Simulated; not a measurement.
# Cl6B2Pd, PBE +U: a self-consistent calculation at fixed positions

Program: an electronic-structure code (development build), plane waves with its own PAW datasets. The cell is a known structure type with other elements put in, then strained and with its atoms displaced. It was generated, and needn't be a real material.

## Input

Lengths are in Å, energies in eV and positions fractional. Keys for the starting density, mixing and convergence are left out.

```yaml
crystal:
  lattice:
    - [4.216845, -0.042034, -0.120725]
    - [-0.586747, 6.730904, -0.2477]
    - [-1.316734, -2.367208, 7.642097]
  atoms:
    - { symbol: Cl, position: [0.268906, 0.186338, 0.433239] }
    - { symbol: Cl, position: [0.732685, 0.78806, 0.559507] }
    - { symbol: B, position: [0.29606, 0.231147, 0.218383] }
    - { symbol: B, position: [0.686091, 0.763666, 0.788962] }
    - { symbol: Cl, position: [0.327486, 0.141858, 0.847222] }
    - { symbol: Cl, position: [0.667334, 0.865265, 0.160895] }
    - { symbol: Pd, position: [0.996631, 0.998023, 0.000627], spin: 1.0 }
    - { symbol: Cl, position: [0.089016, 0.494642, 0.218823] }
    - { symbol: Cl, position: [0.923832, 0.518833, 0.799048] }
kpoints:
  mp_grid: { grid: [5, 3, 3], shift: [0.0, 0.5, 0.0] }
magnetization:
  spin_polarized: true
scf:
  occupations: { method: fermi_dirac, width: 0.0252 }
hamiltonian:
  pseudopotentials: { kind: paw }
  xc: pbe
  hubbard:
    sites: [{ species: Pd, l: d, u_eff: 1.65 }]
    projectors: all-electron-ortho-atomic
basis:
  ecutwfc: 420
```

## Result

- Free energy: -13760.7945 eV per cell, -1528.9772 eV per atom (its zero depends on the PAW datasets)
- Energy extrapolated to zero smearing: -13760.7899 eV per cell
- Valence electrons: 66
- k-points at the start of the run: 23
- Spin: collinear
- Total spin moment of the cell: about 0.1 μB

Electrons near each atom are the smooth valence density's integral over a sphere (radii in Å: Cl 1.28, B 1.15, Pd 1.40). The spheres may overlap, only waves up to 11 Å⁻¹ are summed, and the values aren't ionic charges. The spin moments are the program's own, from other spheres that don't overlap.

| Atom | Electrons | Spin moment, μB |
|---|---|---|
| Cl 1 | 6.19 | 0.00 |
| Cl 2 | 6.15 | 0.00 |
| B 3 | 2.54 | -0.02 |
| B 4 | 2.47 | -0.02 |
| Cl 5 | 6.11 | 0.02 |
| Cl 6 | 6.11 | 0.02 |
| Pd 7 | 17.48 | 0.07 |
| Cl 8 | 6.10 | 0.00 |
| Cl 9 | 6.11 | 0.00 |

Eigenvalues of the Hubbard occupation matrices (spin up; spin down):

- Pd 7 4d: 0.72 0.94 0.97 0.97 0.98; 0.70 0.91 0.94 0.97 0.98

Long-wave Fourier components of the smooth valence density, as its integral over the cell times exp(-iG·r), in electrons:

| h k l | d, Å | Re | Im |
|---|---|---|---|
| 0 0 1 | 7.502 | 16.2 | -0.71 |
| 0 1 0 | 6.338 | 16.1 | 0.84 |
| 0 1 -1 | 5.922 | 15.9 | 0.42 |
| 0 1 1 | 4.196 | 11.0 | -0.66 |
| 1 0 0 | 4.088 | 15.5 | -0.15 |
| 1 0 -1 | 3.994 | 18.6 | 0.15 |
| 0 1 -2 | 3.844 | 9.83 | 0.53 |
| 0 0 2 | 3.751 | 5.84 | 1.32 |
| 1 -1 0 | 3.726 | 19.9 | -0.32 |
| 1 1 -1 | 3.407 | 8.65 | 0.80 |
| 1 -1 -1 | 3.351 | -1.82 | 0.18 |
| 0 2 -1 | 3.351 | 13.6 | 1.54 |
| 1 -1 1 | 3.323 | 14.7 | 0.48 |
| 1 0 1 | 3.288 | 8.99 | 0.27 |

This state isn't known to be the ground state.
